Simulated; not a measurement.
# LuO6OsBa2, PBE: a self-consistent calculation at fixed positions

Program: an electronic-structure code (development build), plane waves with its own PAW datasets. The cell is a known structure type with other elements put in, then strained and with its atoms displaced. It was generated, and needn't be a real material.

## Input

Lengths are in Å, energies in eV and positions fractional. Keys for the starting density, mixing and convergence are left out.

```yaml
crystal:
  lattice:
    - [0.087643, 4.052027, 4.111397]
    - [4.196389, 0.086675, 4.112365]
    - [4.171966, 4.028572, 0.111098]
  atoms:
    - { symbol: Lu, position: [0.968558, 0.02805, 0.996743] }
    - { symbol: O, position: [0.774333, 0.244939, 0.266269] }
    - { symbol: O, position: [0.242601, 0.734912, 0.286334] }
    - { symbol: O, position: [0.253399, 0.789951, 0.744353] }
    - { symbol: O, position: [0.728322, 0.2545, 0.746788] }
    - { symbol: O, position: [0.213671, 0.278844, 0.765837] }
    - { symbol: O, position: [0.751333, 0.764538, 0.240484] }
    - { symbol: Os, position: [0.461837, 0.530037, 0.506908] }
    - { symbol: Ba, position: [0.198159, 0.284812, 0.257393] }
    - { symbol: Ba, position: [0.745351, 0.751079, 0.769687] }
kpoints:
  mp_grid: { grid: [4, 4, 4], shift: [0.5, 0.0, 0.0] }
magnetization:
  spin_polarized: false
scf:
  occupations: { method: fermi_dirac }
  lower_state_search: "off"
hamiltonian:
  pseudopotentials: { kind: paw }
  xc: pbe
basis:
  ecutwfc: 420
```

## Result

- Free energy: -41427.7166 eV per cell, -4142.7717 eV per atom (its zero depends on the PAW datasets)
- Energy extrapolated to zero smearing: -41427.6089 eV per cell
- Valence electrons: 97
- k-points at the start of the run: 32
- Spin: not polarised

Electrons near each atom are the smooth valence density's integral over a sphere (radii in Å: Lu 1.40, O 0.95, Os 1.40, Ba 1.40). The spheres may overlap, only waves up to 11 Å⁻¹ are summed, and the values aren't ionic charges.

| Atom | Electrons |
|---|---|
| Lu 1 | 24.06 |
| O 2 | 5.70 |
| O 3 | 5.83 |
| O 4 | 5.71 |
| O 5 | 5.77 |
| O 6 | 5.75 |
| O 7 | 5.75 |
| Os 8 | 15.39 |
| Ba 9 | 7.46 |
| Ba 10 | 7.44 |

Long-wave Fourier components of the smooth valence density, as its integral over the cell times exp(-iG·r), in electrons:

| h k l | d, Å | Re | Im |
|---|---|---|---|
| 1 1 1 | 4.802 | 6.53 | 0.84 |
| 1 0 0 | 4.668 | 12.0 | 1.67 |
| 0 1 0 | 4.665 | 7.72 | -1.46 |
| 0 0 1 | 4.630 | 8.00 | 1.09 |
| 0 1 1 | 4.139 | 30.5 | -4.45 |
| 1 1 0 | 4.054 | 30.5 | -0.16 |
| 1 0 1 | 3.995 | 30.5 | 5.33 |
| 1 2 1 | 2.936 | 23.8 | 0.31 |
| 1 1 2 | 2.896 | 23.5 | 2.52 |
| 2 1 1 | 2.885 | 21.8 | 2.80 |
| 1 0 -1 | 2.858 | 21.9 | 7.98 |
| 1 -1 0 | 2.853 | 20.3 | 12.8 |
| 0 1 -1 | 2.808 | 21.9 | -5.42 |
| 1 2 2 | 2.519 | 5.31 | 0.41 |

This state isn't known to be the ground state.
